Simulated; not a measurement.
# Sr2NCl, a composed functional: a self-consistent calculation at fixed positions

Program: an electronic-structure code (development build), plane waves with its own PAW datasets. The cell is a known structure type with other elements put in, then strained and with its atoms displaced. It was generated, and needn't be a real material.

## Input

Lengths are in Å, energies in eV and positions fractional. Keys for the starting density, mixing and convergence are left out.

```yaml
crystal:
  lattice:
    - [3.905817, -0.003793, 0.000198]
    - [-1.956193, 3.350428, -0.049027]
    - [0.002556, -2.336934, 7.143758]
  atoms:
    - { symbol: Sr, position: [0.169359, 0.538979, 0.702715] }
    - { symbol: Sr, position: [0.744435, 0.567243, 0.298878] }
    - { symbol: "N", position: [0.521974, 0.021573, 0.464777] }
    - { symbol: Cl, position: [0.131877, 0.071449, 0.01062] }
kpoints:
  mp_grid: { grid: [5, 6, 3], shift: [0.0, 0.0, 0.0] }
magnetization:
  spin_polarized: false
scf:
  occupations: { method: fermi_dirac, width: 0.1136 }
  lower_state_search: "off"
hamiltonian:
  pseudopotentials: { kind: paw }
  xc: { exchange: r2scan, correlation: pbe }
basis:
  ecutwfc: 500
```

## Result

- Free energy: -8583.8495 eV per cell, -2145.9624 eV per atom (its zero depends on the PAW datasets)
- Energy extrapolated to zero smearing: -8583.8495 eV per cell
- Valence electrons: 32
- k-points at the start of the run: 46
- Spin: not polarised

Electrons near each atom are the smooth valence density's integral over a sphere (radii in Å: Sr 1.40, N 1.02, Cl 1.28). The spheres may overlap, only waves up to 11 Å⁻¹ are summed, and the values aren't ionic charges.

| Atom | Electrons |
|---|---|
| Sr 1 | 8.10 |
| Sr 2 | 8.20 |
| N 3 | 4.71 |
| Cl 4 | 6.34 |

Long-wave Fourier components of the smooth valence density, as its integral over the cell times exp(-iG·r), in electrons:

| h k l | d, Å | Re | Im |
|---|---|---|---|
| 0 0 1 | 7.109 | -3.71 | -1.56 |
| 0 0 2 | 3.554 | -1.08 | 1.27 |
| 1 -1 0 | 3.327 | -1.46 | -2.42 |
| 1 0 0 | 3.322 | 1.15 | -1.80 |
| 0 1 -1 | 3.322 | 2.16 | -0.87 |
| 1 -1 1 | 3.233 | -0.28 | -6.07 |
| 1 0 -1 | 3.228 | -3.34 | -6.83 |
| 0 1 0 | 3.167 | -2.18 | 1.07 |
| 0 1 -2 | 2.873 | 13.5 | -5.40 |
| 1 -1 -1 | 2.834 | 13.5 | 3.12 |
| 1 0 1 | 2.830 | 12.7 | -0.37 |
| 1 -1 2 | 2.667 | 4.28 | 0.29 |
| 1 0 -2 | 2.664 | 2.34 | 0.54 |
| 0 1 1 | 2.597 | 2.16 | -2.52 |

This state isn't known to be the ground state.
